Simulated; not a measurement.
# Pb2Ti2O6, r2SCAN: a self-consistent calculation at fixed positions

Program: an electronic-structure code (development build), plane waves with its own PAW datasets. The cell matches entry 2107533 of the Crystallography Open Database, at 1.028 times its volume per atom.

## Input

Lengths are in Å, energies in eV and positions fractional. Keys for the starting density, mixing and convergence are left out.

```yaml
crystal:
  lattice:
    - [4.00723967, 0.0, 0.0]
    - [0.0, 8.01447935, 0.0]
    - [0.0, 0.0, 4.00723967]
  atoms:
    - { symbol: Pb, position: [0.0, 0.0, 0.0] }
    - { symbol: Pb, position: [0.0, 0.5, 0.0] }
    - { symbol: Ti, position: [0.5, 0.25, 0.5] }
    - { symbol: Ti, position: [0.5, 0.75, 0.5] }
    - { symbol: O, position: [0.0, 0.25, 0.5] }
    - { symbol: O, position: [0.0, 0.75, 0.5] }
    - { symbol: O, position: [0.5, 0.0, 0.5] }
    - { symbol: O, position: [0.5, 0.5, 0.5] }
    - { symbol: O, position: [0.5, 0.25, 0.0] }
    - { symbol: O, position: [0.5, 0.75, 0.0] }
kpoints:
  mp_grid: { grid: [5, 3, 5], shift: [0.5, 0.5, 0.5] }
magnetization:
  spin_polarized: true
scf:
  occupations: { method: fermi_dirac }
hamiltonian:
  pseudopotentials: { kind: paw }
  xc: r2scan
basis:
  ecutwfc: 500
```

## Result

- Free energy: -32271.3199 eV per cell, -3227.1320 eV per atom (its zero depends on the PAW datasets)
- Energy extrapolated to zero smearing: -32271.3199 eV per cell
- Valence electrons: 88
- k-points at the start of the run: 12
- Spin: collinear, with every site's spin moment under 0.01 μB

Electrons near each atom are the smooth valence density's integral over a sphere (radii in Å: Pb 1.40, Ti 1.40, O 0.95). The spheres may overlap, only waves up to 11 Å⁻¹ are summed, and the values aren't ionic charges.

| Atom | Electrons |
|---|---|
| Pb 1 | 11.74 |
| Pb 2 | 11.74 |
| Ti 3 | 11.55 |
| Ti 4 | 11.55 |
| O 5 | 5.70 |
| O 6 | 5.70 |
| O 7 | 5.70 |
| O 8 | 5.70 |
| O 9 | 5.70 |
| O 10 | 5.70 |

Long-wave Fourier components of the smooth valence density, as its integral over the cell times exp(-iG·r), in electrons:

| h k l | d, Å | Re | Im |
|---|---|---|---|
| 0 2 0 | 4.007 | -8.70 | 0.00 |
| 0 0 1 | 4.007 | -8.70 | 0.00 |
| 1 0 0 | 4.007 | -8.70 | 0.00 |
| 0 2 1 | 2.833 | 18.9 | 0.00 |
| 0 2 -1 | 2.833 | 18.9 | 0.00 |
| 1 2 0 | 2.833 | 18.9 | 0.00 |
| 1 -2 0 | 2.833 | 18.9 | 0.00 |
| 1 0 1 | 2.833 | 18.9 | 0.00 |
| 1 0 -1 | 2.833 | 18.9 | 0.00 |
| 1 2 1 | 2.314 | 21.5 | 0.00 |
| 1 2 -1 | 2.314 | 21.5 | 0.00 |
| 1 -2 1 | 2.314 | 21.5 | 0.00 |
| 1 -2 -1 | 2.314 | 21.5 | 0.00 |
| 0 4 0 | 2.004 | 36.5 | 0.00 |

This state isn't known to be the ground state.
